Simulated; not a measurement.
# OClCs3, r2SCAN: a self-consistent calculation at fixed positions

Program: an electronic-structure code (development build), plane waves with its own PAW datasets. The cell is a known structure type with other elements put in, at an estimated volume. It was generated, and needn't be a real material.

## Input

Lengths are in Å, energies in eV and positions fractional. Keys for the starting density, mixing and convergence are left out.

```yaml
crystal:
  lattice:
    - [5.505481, 0.0, 0.0]
    - [0.0, 5.505481, 0.0]
    - [0.0, 0.0, 5.505481]
  atoms:
    - { symbol: O, position: [0.0, 0.0, 0.0] }
    - { symbol: Cl, position: [0.5, 0.5, 0.5] }
    - { symbol: Cs, position: [0.5, 0.0, 0.0] }
    - { symbol: Cs, position: [0.0, 0.5, 0.0] }
    - { symbol: Cs, position: [0.0, 0.0, 0.5] }
kpoints:
  mp_grid: { grid: [3, 3, 3], shift: [0.0, 0.0, 0.0] }
magnetization:
  spin_polarized: false
scf:
  occupations: { method: fermi_dirac, width: 0.0197 }
  lower_state_search: "off"
hamiltonian:
  pseudopotentials: { kind: paw }
  xc: r2scan
basis:
  ecutwfc: 500
```

## Result

- Free energy: -18714.5928 eV per cell, -3742.9186 eV per atom (its zero depends on the PAW datasets)
- Energy extrapolated to zero smearing: -18714.5928 eV per cell
- Valence electrons: 40
- k-points at the start of the run: 4
- Spin: not polarised

Electrons near each atom are the smooth valence density's integral over a sphere (radii in Å: O 0.95, Cl 1.28, Cs 1.40). The spheres may overlap, only waves up to 11 Å⁻¹ are summed, and the values aren't ionic charges.

| Atom | Electrons |
|---|---|
| O 1 | 5.65 |
| Cl 2 | 6.19 |
| Cs 3 | 6.73 |
| Cs 4 | 6.73 |
| Cs 5 | 6.73 |

Long-wave Fourier components of the smooth valence density, as the integral over the cell of the density times exp(-iG·r), in electrons:

| h k l | d, Å | Re | Im |
|---|---|---|---|
| 0 0 1 | 5.505 | 6.38 | 0.00 |
| 0 1 0 | 5.505 | 6.38 | 0.00 |
| 1 0 0 | 5.505 | 6.38 | 0.00 |
| 0 1 1 | 3.893 | 5.77 | 0.00 |
| 0 1 -1 | 3.893 | 5.77 | 0.00 |
| 1 0 1 | 3.893 | 5.77 | 0.00 |
| 1 0 -1 | 3.893 | 5.77 | 0.00 |
| 1 1 0 | 3.893 | 5.77 | 0.00 |
| 1 -1 0 | 3.893 | 5.77 | 0.00 |
| 1 1 1 | 3.179 | -9.07 | 0.00 |
| 1 1 -1 | 3.179 | -9.07 | 0.00 |
| 1 -1 1 | 3.179 | -9.07 | 0.00 |
| 1 -1 -1 | 3.179 | -9.07 | 0.00 |
| 0 0 2 | 2.753 | 14.8 | 0.00 |

This state isn't known to be the ground state.
